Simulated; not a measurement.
# Gd2Zn4, PBE: a self-consistent calculation at fixed positions

Program: an electronic-structure code (development build), plane waves with its own PAW datasets. The cell is a known structure type with other elements put in, then strained and with its atoms displaced. It was generated, and needn't be a real material.

## Input

Lengths are in Å, energies in eV and positions fractional. Keys for the starting density, mixing and convergence are left out.

```yaml
crystal:
  lattice:
    - [0.008078, 4.049411, 4.076034]
    - [4.082756, 0.006348, 4.077764]
    - [4.081064, 4.049448, 0.008041]
  atoms:
    - { symbol: Gd, position: [0.999345, 0.979276, 0.02628] }
    - { symbol: Gd, position: [0.265048, 0.221291, 0.257163] }
    - { symbol: Zn, position: [0.589709, 0.624466, 0.620054] }
    - { symbol: Zn, position: [0.138614, 0.63557, 0.594748] }
    - { symbol: Zn, position: [0.602248, 0.586694, 0.169378] }
    - { symbol: Zn, position: [0.626427, 0.115535, 0.654891] }
kpoints:
  mp_grid: { grid: [4, 4, 4], shift: [0.0, 0.0, 0.0] }
magnetization:
  spin_polarized: false
scf:
  occupations: { method: fermi_dirac }
  lower_state_search: "off"
hamiltonian:
  pseudopotentials: { kind: paw }
  xc: pbe
basis:
  ecutwfc: 420
```

## Result

- Free energy: -31928.3014 eV per cell, -5321.3836 eV per atom (its zero depends on the PAW datasets)
- Energy extrapolated to zero smearing: -31927.4624 eV per cell
- Valence electrons: 84
- k-points at the start of the run: 36
- Spin: not polarised

Electrons near each atom are the smooth valence density's integral over a sphere (radii in Å: Gd 1.40, Zn 1.40). The spheres may overlap, only waves up to 11 Å⁻¹ are summed, and the values aren't ionic charges.

| Atom | Electrons |
|---|---|
| Gd 1 | 15.80 |
| Gd 2 | 15.84 |
| Zn 3 | 11.18 |
| Zn 4 | 11.18 |
| Zn 5 | 11.19 |
| Zn 6 | 11.11 |

Long-wave Fourier components of the smooth valence density, as its integral over the cell times exp(-iG·r), in electrons:

| h k l | d, Å | Re | Im |
|---|---|---|---|
| 1 1 1 | 4.703 | -2.96 | 0.75 |
| 0 1 0 | 4.693 | 1.31 | 1.48 |
| 0 0 1 | 4.691 | -3.54 | -4.04 |
| 1 0 0 | 4.691 | -4.76 | -2.80 |
| 0 1 1 | 4.078 | 3.25 | -2.24 |
| 1 1 0 | 4.073 | 6.74 | 1.46 |
| 1 0 1 | 4.046 | 0.76 | 0.08 |
| 1 2 1 | 2.885 | 19.8 | 4.35 |
| 1 0 -1 | 2.878 | 20.8 | 3.11 |
| 1 1 2 | 2.874 | 19.8 | -3.70 |
| 2 1 1 | 2.873 | 20.8 | -3.41 |
| 1 -1 0 | 2.870 | 19.5 | -2.34 |
| 0 1 -1 | 2.868 | 20.5 | -3.22 |
| 1 2 2 | 2.460 | 20.1 | -19.7 |

This state isn't known to be the ground state.
